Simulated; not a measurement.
# Ag4Hg2S4, PBE: a self-consistent calculation at fixed positions

Program: an electronic-structure code (development build), plane waves with its own PAW datasets. The cell is strained, with displaced atoms. It was generated, and needn't be a real material.

## Input

Lengths are in Å, energies in eV and positions fractional. Keys for the starting density, mixing and convergence are left out.

```yaml
crystal:
  lattice:
    - [3.85997, -0.001628, 0.028463]
    - [-0.003226, 8.006002, 0.110218]
    - [-1.806955, 0.08738, 6.189381]
  atoms:
    - { symbol: Ag, position: [0.620358, 0.153844, 0.407211] }
    - { symbol: Ag, position: [0.374103, 0.65376, 0.094992] }
    - { symbol: Ag, position: [0.374946, 0.850091, 0.585194] }
    - { symbol: Ag, position: [0.623774, 0.349156, 0.904444] }
    - { symbol: Hg, position: [0.001345, 0.995061, 0.990323] }
    - { symbol: Hg, position: [0.997319, 0.497888, 0.50916] }
    - { symbol: S, position: [0.203251, 0.370975, 0.245836] }
    - { symbol: S, position: [0.803363, 0.870879, 0.268949] }
    - { symbol: S, position: [0.800475, 0.629435, 0.765579] }
    - { symbol: S, position: [0.202917, 0.13416, 0.736944] }
kpoints:
  mp_grid: { grid: [5, 3, 3], shift: [0.0, 0.5, 0.5] }
magnetization:
  spin_polarized: false
scf:
  occupations: { method: fermi_dirac }
  lower_state_search: "off"
hamiltonian:
  pseudopotentials: { kind: paw }
  xc: pbe
basis:
  ecutwfc: 420
```

## Result

- Free energy: -61597.3386 eV per cell, -6159.7339 eV per atom (its zero depends on the PAW datasets)
- Energy extrapolated to zero smearing: -61597.3385 eV per cell
- Valence electrons: 140
- k-points at the start of the run: 23
- Spin: not polarised

Electrons near each atom are the smooth valence density's integral over a sphere (radii in Å: Ag 1.40, Hg 1.40, S 1.32). The spheres may overlap, only waves up to 11 Å⁻¹ are summed, and the values aren't ionic charges.

| Atom | Electrons |
|---|---|
| Ag 1 | 18.07 |
| Ag 2 | 18.04 |
| Ag 3 | 18.05 |
| Ag 4 | 18.05 |
| Hg 5 | 18.77 |
| Hg 6 | 18.77 |
| S 7 | 5.45 |
| S 8 | 5.43 |
| S 9 | 5.47 |
| S 10 | 5.48 |

Long-wave Fourier components of the smooth valence density, as its integral over the cell times exp(-iG·r), in electrons:

| h k l | d, Å | Re | Im |
|---|---|---|---|
| 0 1 0 | 8.004 | -0.05 | 0.15 |
| 0 0 1 | 6.201 | -1.12 | 1.43 |
| 0 1 1 | 4.969 | 1.76 | 0.50 |
| 0 1 -1 | 4.837 | -0.17 | 1.25 |
| 0 2 0 | 4.002 | 9.16 | 1.77 |
| 1 0 0 | 3.713 | -7.79 | -0.41 |
| 1 0 -1 | 3.656 | 1.44 | -1.97 |
| 0 2 1 | 3.406 | -15.7 | 1.92 |
| 1 1 0 | 3.377 | 22.5 | 0.02 |
| 1 -1 0 | 3.360 | -22.8 | -1.44 |
| 1 -1 -1 | 3.338 | 25.0 | -0.88 |
| 0 2 -1 | 3.321 | 15.8 | -2.40 |
| 1 1 -1 | 3.314 | 25.7 | 0.95 |
| 0 0 2 | 3.100 | 35.2 | 1.25 |

This state isn't known to be the ground state.
